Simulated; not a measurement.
# Zn2SbPbBa2, r2SCAN: a self-consistent calculation at fixed positions

Program: an electronic-structure code (development build), plane waves with its own PAW datasets. The cell is a crystal's, with a point defect. It was generated, and needn't be a real material.

## Input

Lengths are in Å, energies in eV and positions fractional. Keys for the starting density, mixing and convergence are left out.

```yaml
crystal:
  lattice:
    - [4.856091, -0.059192, -0.153276]
    - [-2.479307, 4.224574, 0.054231]
    - [-0.310382, -0.052394, 9.39613]
  atoms:
    - { symbol: Zn, position: [0.332631, 0.662893, 0.744401] }
    - { symbol: Zn, position: [0.674298, 0.341288, 0.252893] }
    - { symbol: Sb, position: [0.342656, 0.710021, 0.262902] }
    - { symbol: Pb, position: [0.655773, 0.311501, 0.732051] }
    - { symbol: Ba, position: [0.975692, 0.995362, 0.987088] }
    - { symbol: Ba, position: [0.004512, 0.03549, 0.504734] }
kpoints:
  mp_grid: { grid: [4, 4, 2], shift: [0.0, 0.0, 0.5] }
magnetization:
  spin_polarized: false
scf:
  occupations: { method: fermi_dirac }
  lower_state_search: "off"
hamiltonian:
  pseudopotentials: { kind: paw }
  xc: r2scan
basis:
  ecutwfc: 500
```

## Result

- Free energy: -37003.8413 eV per cell, -6167.3069 eV per atom (its zero depends on the PAW datasets)
- Energy extrapolated to zero smearing: -37003.7920 eV per cell
- Valence electrons: 73
- k-points at the start of the run: 16
- Spin: not polarised

Electrons near each atom are the smooth valence density's integral over a sphere (radii in Å: Zn 1.40, Sb 1.40, Pb 1.40, Ba 1.40). The spheres may overlap, only waves up to 11 Å⁻¹ are summed, and the values aren't ionic charges.

| Atom | Electrons |
|---|---|
| Zn 1 | 11.19 |
| Zn 2 | 11.13 |
| Sb 3 | 13.16 |
| Pb 4 | 12.20 |
| Ba 5 | 7.35 |
| Ba 6 | 7.38 |

Long-wave Fourier components of the smooth valence density, as its integral over the cell times exp(-iG·r), in electrons:

| h k l | d, Å | Re | Im |
|---|---|---|---|
| 0 0 1 | 9.381 | -3.27 | -0.09 |
| 0 0 2 | 4.691 | -30.3 | -0.19 |
| 1 -1 0 | 4.243 | -12.1 | 1.83 |
| 0 1 0 | 4.194 | -6.30 | 0.70 |
| 1 0 0 | 4.152 | -10.4 | -0.21 |
| 1 -1 -1 | 3.942 | 2.31 | -2.88 |
| 1 0 -1 | 3.886 | 1.38 | 0.08 |
| 0 1 -1 | 3.846 | -2.01 | 1.42 |
| 0 1 1 | 3.812 | 3.88 | 1.05 |
| 1 -1 1 | 3.795 | 0.39 | 2.32 |
| 1 0 1 | 3.713 | 1.34 | 1.60 |
| 1 -1 -2 | 3.229 | 28.6 | 0.24 |
| 1 0 -2 | 3.208 | 23.5 | 0.82 |
| 0 1 -2 | 3.145 | 23.9 | -3.37 |

This state isn't known to be the ground state.
